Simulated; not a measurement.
# Sn2Nb2Rh2, PBE: a self-consistent calculation at fixed positions

Program: an electronic-structure code (development build), plane waves with its own PAW datasets. The cell is disordered. It was generated, and needn't be a real material.

## Input

Lengths are in Å, energies in eV and positions fractional. Keys for the starting density, mixing and convergence are left out.

```yaml
crystal:
  lattice:
    - [5.45159, 1.723872, 0.47811]
    - [0.590733, 4.887251, -0.084459]
    - [0.909611, -0.677456, 4.659468]
  atoms:
    - { symbol: Sn, position: [0.821112, 0.94584, 0.441205] }
    - { symbol: Sn, position: [0.315316, 0.340814, 0.833576] }
    - { symbol: Nb, position: [0.556074, 0.725136, 0.830387] }
    - { symbol: Nb, position: [0.071889, 0.319356, 0.390157] }
    - { symbol: Rh, position: [0.998352, 0.074744, 0.878004] }
    - { symbol: Rh, position: [0.519109, 0.426569, 0.278726] }
kpoints:
  mp_grid: { grid: [4, 4, 4], shift: [0.5, 0.5, 0.5] }
magnetization:
  spin_polarized: false
scf:
  occupations: { method: fermi_dirac }
  lower_state_search: "off"
hamiltonian:
  pseudopotentials: { kind: paw }
  xc: pbe
basis:
  ecutwfc: 420
```

## Result

- Free energy: -33957.4694 eV per cell, -5659.5782 eV per atom (its zero depends on the PAW datasets)
- Energy extrapolated to zero smearing: -33957.3777 eV per cell
- Valence electrons: 88
- k-points at the start of the run: 32
- Spin: not polarised

Electrons near each atom are the smooth valence density's integral over a sphere (radii in Å: Sn 1.40, Nb 1.40, Rh 1.40). The spheres may overlap, only waves up to 11 Å⁻¹ are summed, and the values aren't ionic charges.

| Atom | Electrons |
|---|---|
| Sn 1 | 12.57 |
| Sn 2 | 12.65 |
| Nb 3 | 11.26 |
| Nb 4 | 11.38 |
| Rh 5 | 16.30 |
| Rh 6 | 16.28 |

Long-wave Fourier components of the smooth valence density, as the integral over the cell of the density times exp(-iG·r), in electrons:

| h k l | d, Å | Re | Im |
|---|---|---|---|
| 1 0 0 | 4.985 | 0.11 | 0.78 |
| 0 0 1 | 4.529 | 0.02 | 3.70 |
| 1 1 0 | 4.420 | 11.2 | 2.69 |
| 0 1 0 | 4.344 | -1.23 | -16.7 |
| 1 0 1 | 4.011 | 3.12 | -4.47 |
| 0 1 -1 | 3.624 | 6.30 | -12.4 |
| 1 1 1 | 3.183 | 13.2 | -14.1 |
| 1 1 -1 | 3.143 | -1.61 | -2.89 |
| 1 0 -1 | 2.938 | -9.24 | -11.7 |
| 0 1 1 | 2.802 | -2.90 | 8.89 |
| 2 1 0 | 2.775 | -2.50 | 2.51 |
| 1 -1 1 | 2.757 | -3.50 | 2.74 |
| 1 -1 0 | 2.719 | 32.4 | 16.8 |
| 2 1 1 | 2.578 | 18.3 | 26.8 |

This state isn't known to be the ground state.
